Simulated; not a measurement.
# O4Zr2, B3LYP: a self-consistent calculation at fixed positions

Program: an electronic-structure code (development build), plane waves with its own PAW datasets. The cell is strained, with displaced atoms. It was generated, and needn't be a real material.

## Input

Lengths are in Å, energies in eV and positions fractional. Keys for the starting density, mixing and convergence are left out.

```yaml
crystal:
  lattice:
    - [3.54017796, 0.01545705, 0.01886597]
    - [0.01545705, 3.50816858, -0.00368896]
    - [0.02721886, -0.00532224, 5.09229737]
  atoms:
    - { symbol: O, position: [0.00978791, 0.51514123, 0.0464559] }
    - { symbol: O, position: [0.0254572, 0.48448074, 0.53782169] }
    - { symbol: O, position: [0.46406319, 0.01329153, 0.45388396] }
    - { symbol: O, position: [0.52116302, 0.00429053, 0.94365282] }
    - { symbol: Zr, position: [0.99585218, 0.00992731, 0.0078351] }
    - { symbol: Zr, position: [0.46675155, 0.52136418, 0.49440181] }
kpoints:
  mp_grid: { grid: [3, 3, 2], shift: [0, 0, 0] }
magnetization:
  spin_polarized: false
scf:
  occupations: { method: fermi_dirac, width: 0.0492 }
hamiltonian:
  pseudopotentials: { kind: paw }
  xc: b3lyp
basis:
  ecutwfc: 420
```

## Result

The hybrid ran on the mesh above. Its free energy and density were then corrected to a 5×5×4 mesh, by adding the change that a BLYP run showed between the two meshes.

- Free energy: -10666.0357 eV per cell, -1777.6726 eV per atom (its zero depends on the PAW datasets)
- Valence electrons: 48
- k-points at the start of the run: 10
- Spin: not polarised

Electrons near each atom are the smooth valence density's integral over a sphere (radii in Å: O 0.95, Zr 1.40). The spheres may overlap, only waves up to 11 Å⁻¹ are summed, and the values aren't ionic charges.

| Atom | Electrons |
|---|---|
| O 1 | 6.16 |
| O 2 | 6.25 |
| O 3 | 6.17 |
| O 4 | 6.11 |
| Zr 5 | 12.35 |
| Zr 6 | 12.81 |

Long-wave Fourier components of the smooth valence density, as its integral over the cell times exp(-iG·r), in electrons:

| h k l | d, Å | Re | Im |
|---|---|---|---|
| 0 0 1 | 5.092 | -0.22 | -0.72 |
| 1 0 0 | 3.540 | 0.18 | -2.83 |
| 0 1 0 | 3.508 | 0.05 | -0.06 |
| 1 0 1 | 2.921 | 11.0 | 2.70 |
| 1 0 -1 | 2.892 | 11.8 | 3.92 |
| 0 1 -1 | 2.892 | 11.1 | -0.47 |
| 0 1 1 | 2.886 | 11.5 | 0.37 |
| 0 0 2 | 2.546 | 23.8 | 0.64 |
| 1 1 0 | 2.503 | -6.66 | 1.14 |
| 1 -1 0 | 2.481 | -6.71 | 2.08 |
| 1 1 1 | 2.252 | -0.09 | 0.55 |
| 1 1 -1 | 2.241 | 0.42 | 1.28 |
| 1 -1 1 | 2.238 | -0.59 | -0.96 |
| 1 -1 -1 | 2.222 | 0.70 | -0.22 |

This state isn't known to be the ground state.
